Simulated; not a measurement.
# Cr2Te2, PBE: a self-consistent calculation at fixed positions

Program: an electronic-structure code (development build), plane waves with its own PAW datasets. The cell is a known structure type with other elements put in, at an estimated volume. It was generated, and needn't be a real material.

## Input

Lengths are in Å, energies in eV and positions fractional. Keys for the starting density, mixing and convergence are left out.

```yaml
crystal:
  lattice:
    - [5.80591747, 2.90295874, 2.90295874]
    - [2.90295874, 5.80591747, 2.90295874]
    - [2.90295874, 2.90295874, 5.80591747]
  atoms:
    - { symbol: Cr, position: [0.0, 0.0, 0.0], spin: 4.0 }
    - { symbol: Cr, position: [0.5, 0.5, 0.5], spin: 4.0 }
    - { symbol: Te, position: [0.25, 0.25, 0.25] }
    - { symbol: Te, position: [0.75, 0.75, 0.75] }
kpoints:
  mp_grid: { grid: [5, 5, 5], shift: [0.0, 0.0, 0.0] }
magnetization:
  spin_polarized: true
scf:
  occupations: { method: fermi_dirac }
hamiltonian:
  pseudopotentials: { kind: paw }
  xc: pbe
basis:
  ecutwfc: 420
```

## Result

- Free energy: -20715.2964 eV per cell, -5178.8241 eV per atom (its zero depends on the PAW datasets)
- Energy extrapolated to zero smearing: -20715.2640 eV per cell
- Valence electrons: 60
- k-points at the start of the run: 19
- Spin: collinear
- Total spin moment of the cell: about 8.0 μB

Electrons near each atom are the smooth valence density's integral over a sphere (radii in Å: Cr 1.40, Te 1.40). The spheres may overlap, only waves up to 11 Å⁻¹ are summed, and the values aren't ionic charges. The spin moments are the program's own, from other spheres that don't overlap.

| Atom | Electrons | Spin moment, μB |
|---|---|---|
| Cr 1 | 12.92 | 3.79 |
| Cr 2 | 12.92 | 3.79 |
| Te 3 | 14.18 | -0.12 |
| Te 4 | 14.18 | -0.12 |

Long-wave Fourier components of the smooth valence density, as its integral over the cell times exp(-iG·r), in electrons:

| h k l | d, Å | Re | Im |
|---|---|---|---|
| 2 2 2 | 3.352 | -0.55 | 0.00 |
| 0 1 1 | 3.352 | -0.55 | 0.00 |
| 1 0 1 | 3.352 | -0.55 | 0.00 |
| 1 1 0 | 3.352 | -0.55 | 0.00 |
| 1 1 2 | 2.903 | 36.5 | 0.00 |
| 1 2 1 | 2.903 | 36.5 | 0.00 |
| 2 1 1 | 2.903 | 36.5 | 0.00 |
| 2 3 3 | 2.053 | 26.1 | 0.00 |
| 3 2 3 | 2.053 | 26.1 | 0.00 |
| 3 3 2 | 2.053 | 26.1 | 0.00 |
| 0 1 -1 | 2.053 | 26.1 | 0.00 |
| 1 -1 0 | 2.053 | 26.1 | 0.00 |
| 1 0 -1 | 2.053 | 26.1 | 0.00 |
| 3 3 4 | 1.750 | 1.66 | 0.00 |

This state isn't known to be the ground state.
